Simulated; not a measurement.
# TeY, PBE: a self-consistent calculation at fixed positions

Program: an electronic-structure code (development build), plane waves with its own PAW datasets. The cell is a known structure type with other elements put in, at an estimated volume. It was generated, and needn't be a real material.

## Input

Lengths are in Å, energies in eV and positions fractional. Keys for the starting density, mixing and convergence are left out.

```yaml
crystal:
  lattice:
    - [3.945731, 0.0, 0.0]
    - [0.0, 3.945731, 0.0]
    - [0.0, 0.0, 3.945731]
  atoms:
    - { symbol: Te, position: [0.0, 0.0, 0.0] }
    - { symbol: "Y", position: [0.5, 0.5, 0.5] }
kpoints:
  mp_grid: { grid: [5, 5, 5], shift: [0.0, 0.0, 0.0] }
magnetization:
  spin_polarized: false
scf:
  occupations: { method: fermi_dirac, width: 0.0598 }
  lower_state_search: "off"
hamiltonian:
  pseudopotentials: { kind: paw }
  xc: pbe
basis:
  ecutwfc: 420
```

## Result

- Free energy: -10830.8561 eV per cell, -5415.4281 eV per atom (its zero depends on the PAW datasets)
- Energy extrapolated to zero smearing: -10830.8380 eV per cell
- Valence electrons: 27
- k-points at the start of the run: 10
- Spin: not polarised

Electrons near each atom are the smooth valence density's integral over a sphere (radii in Å: Te 1.40, Y 1.40). The spheres may overlap, only waves up to 11 Å⁻¹ are summed, and the values aren't ionic charges.

| Atom | Electrons |
|---|---|
| Te 1 | 14.13 |
| Y 2 | 8.73 |

Long-wave Fourier components of the smooth valence density, as its integral over the cell times exp(-iG·r), in electrons:

| h k l | d, Å | Re | Im |
|---|---|---|---|
| 0 0 1 | 3.946 | 4.77 | 0.00 |
| 0 1 0 | 3.946 | 4.77 | 0.00 |
| 1 0 0 | 3.946 | 4.77 | 0.00 |
| 0 1 1 | 2.790 | 13.5 | 0.00 |
| 0 1 -1 | 2.790 | 13.5 | 0.00 |
| 1 0 1 | 2.790 | 13.5 | 0.00 |
| 1 0 -1 | 2.790 | 13.5 | 0.00 |
| 1 1 0 | 2.790 | 13.5 | 0.00 |
| 1 -1 0 | 2.790 | 13.5 | 0.00 |
| 1 1 1 | 2.278 | 3.40 | 0.00 |
| 1 1 -1 | 2.278 | 3.40 | 0.00 |
| 1 -1 1 | 2.278 | 3.40 | 0.00 |
| 1 -1 -1 | 2.278 | 3.40 | 0.00 |
| 0 0 2 | 1.973 | 8.63 | 0.00 |

This state isn't known to be the ground state.
